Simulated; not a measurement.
# Gd3Al7Au2, r2SCAN: a self-consistent calculation at fixed positions

Program: an electronic-structure code (development build), plane waves with its own PAW datasets. The cell is a known structure type with other elements put in, then strained and with its atoms displaced. It was generated, and needn't be a real material.

## Input

Lengths are in Å, energies in eV and positions fractional. Keys for the starting density, mixing and convergence are left out.

```yaml
crystal:
  lattice:
    - [2.783907, 4.819576, 0.02186]
    - [-2.941048, 4.910301, 0.048402]
    - [0.010165, -3.17877, 8.791399]
  atoms:
    - { symbol: Gd, position: [0.191636, 0.099145, 0.423518] }
    - { symbol: Gd, position: [0.829451, 0.911184, 0.578936] }
    - { symbol: Al, position: [0.630245, 0.600169, 0.25994] }
    - { symbol: Al, position: [0.101985, 0.620351, 0.235539] }
    - { symbol: Al, position: [0.534267, 0.078709, 0.223589] }
    - { symbol: Al, position: [0.927454, 0.380541, 0.759821] }
    - { symbol: Al, position: [0.37157, 0.443626, 0.72362] }
    - { symbol: Al, position: [0.483921, 0.877334, 0.764287] }
    - { symbol: Al, position: [0.456902, 0.511185, 0.535053] }
    - { symbol: Gd, position: [0.029607, 0.963113, 0.029852] }
    - { symbol: Au, position: [0.314568, 0.40632, 0.990854] }
    - { symbol: Au, position: [0.709203, 0.733453, 0.986933] }
kpoints:
  mp_grid: { grid: [4, 4, 2], shift: [0.0, 0.5, 0.5] }
magnetization:
  spin_polarized: false
scf:
  occupations: { method: fermi_dirac, width: 0.0362 }
  lower_state_search: standard
hamiltonian:
  pseudopotentials: { kind: paw }
  xc: r2scan
basis:
  ecutwfc: 500
```

## Result

- Free energy: -58127.2292 eV per cell, -4843.9358 eV per atom (its zero depends on the PAW datasets)
- Energy extrapolated to zero smearing: -58127.2096 eV per cell
- Valence electrons: 113
- k-points at the start of the run: 16
- Spin: not polarised

Electrons near each atom are the smooth valence density's integral over a sphere (radii in Å: Gd 1.40, Al 1.40, Au 1.40). The spheres may overlap, only waves up to 11 Å⁻¹ are summed, and the values aren't ionic charges.

| Atom | Electrons |
|---|---|
| Gd 1 | 15.93 |
| Gd 2 | 15.93 |
| Al 3 | 2.02 |
| Al 4 | 2.19 |
| Al 5 | 2.11 |
| Al 6 | 2.20 |
| Al 7 | 2.34 |
| Al 8 | 2.43 |
| Al 9 | 2.32 |
| Gd 10 | 15.99 |
| Au 11 | 18.03 |
| Au 12 | 18.25 |

Long-wave Fourier components of the smooth valence density, as its integral over the cell times exp(-iG·r), in electrons:

| h k l | d, Å | Re | Im |
|---|---|---|---|
| 0 0 1 | 8.814 | 20.6 | 0.17 |
| 0 1 0 | 4.929 | 18.6 | 10.4 |
| 1 0 0 | 4.784 | 11.3 | -3.21 |
| 1 1 -1 | 4.770 | 9.55 | 11.8 |
| 0 1 -1 | 4.655 | -13.8 | 14.4 |
| 1 1 0 | 4.585 | -8.23 | 10.8 |
| 1 0 -1 | 4.566 | 6.28 | 2.08 |
| 0 0 2 | 4.407 | 50.5 | -2.31 |
| 0 1 1 | 4.019 | -23.9 | 6.36 |
| 1 0 1 | 3.917 | -15.9 | -2.93 |
| 1 1 -2 | 3.890 | -24.9 | 19.6 |
| 0 1 -2 | 3.607 | -0.34 | 13.3 |
| 1 1 1 | 3.605 | -11.1 | 6.70 |
| 1 0 -2 | 3.581 | -7.41 | 3.77 |

This state isn't known to be the ground state.
